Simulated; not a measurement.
# Cu2V2Se4, a composed functional: a self-consistent calculation at fixed positions

Program: an electronic-structure code (development build), plane waves with its own PAW datasets. The cell is a known structure type with other elements put in, at an estimated volume. It was generated, and needn't be a real material.

## Input

Lengths are in Å, energies in eV and positions fractional. Keys for the starting density, mixing and convergence are left out.

```yaml
crystal:
  lattice:
    - [0.0, 5.48951653, 0.0]
    - [5.48951653, 0.0, 0.0]
    - [2.74475826, 2.74475826, -5.38586335]
  atoms:
    - { symbol: Cu, position: [0.0, 0.0, 0.0] }
    - { symbol: Cu, position: [0.75, 0.25, 0.5] }
    - { symbol: V, position: [0.5, 0.5, 0.0] }
    - { symbol: V, position: [0.25, 0.75, 0.5] }
    - { symbol: Se, position: [0.375, 0.37562, 0.75] }
    - { symbol: Se, position: [0.62438, 0.125, 0.25] }
    - { symbol: Se, position: [0.875, 0.87438, 0.75] }
    - { symbol: Se, position: [0.12562, 0.625, 0.25] }
kpoints:
  mp_grid: { grid: [4, 4, 4], shift: [0.0, 0.0, 0.5] }
magnetization:
  spin_polarized: false
scf:
  occupations: { method: fermi_dirac, width: 0.0608 }
  lower_state_search: "off"
hamiltonian:
  pseudopotentials: { kind: paw }
  xc:
    exchange: { pbe: { weight: 1.0, kappa: 1.268, mu: 0.1829 } }
    correlation: { pbe: { weight: 1.0, beta: 0.0447 } }
basis:
  ecutwfc: 420
```

## Result

- Free energy: -40893.4797 eV per cell, -5111.6850 eV per atom (its zero depends on the PAW datasets)
- Energy extrapolated to zero smearing: -40893.4067 eV per cell
- Valence electrons: 128
- k-points at the start of the run: 11
- Spin: not polarised

Electrons near each atom are the smooth valence density's integral over a sphere (radii in Å: Cu 1.40, V 1.40, Se 1.40). The spheres may overlap, only waves up to 11 Å⁻¹ are summed, and the values aren't ionic charges.

| Atom | Electrons |
|---|---|
| Cu 1 | 18.74 |
| Cu 2 | 18.74 |
| V 3 | 12.37 |
| V 4 | 12.37 |
| Se 5 | 15.34 |
| Se 6 | 15.34 |
| Se 7 | 15.34 |
| Se 8 | 15.34 |

Long-wave Fourier components of the smooth valence density, as its integral over the cell times exp(-iG·r), in electrons:

| h k l | d, Å | Re | Im |
|---|---|---|---|
| 0 1 0 | 4.891 | 6.19 | -6.19 |
| 0 1 1 | 4.891 | 6.19 | 6.19 |
| 1 0 0 | 4.891 | 6.19 | 6.19 |
| 1 0 1 | 4.891 | 6.19 | -6.19 |
| 1 1 2 | 3.149 | 46.9 | -44.9 |
| 1 1 0 | 3.149 | 46.9 | 44.9 |
| 1 -1 1 | 3.149 | 46.9 | 44.9 |
| 1 -1 -1 | 3.149 | 46.9 | -44.9 |
| 0 1 2 | 3.005 | 6.29 | -6.29 |
| 0 1 -1 | 3.005 | 6.29 | 6.29 |
| 1 0 2 | 3.005 | 6.29 | 6.29 |
| 1 0 -1 | 3.005 | 6.29 | -6.29 |
| 0 2 1 | 2.745 | 2.52 | 0.00 |
| 2 0 1 | 2.745 | 2.52 | 0.00 |

This state isn't known to be the ground state.
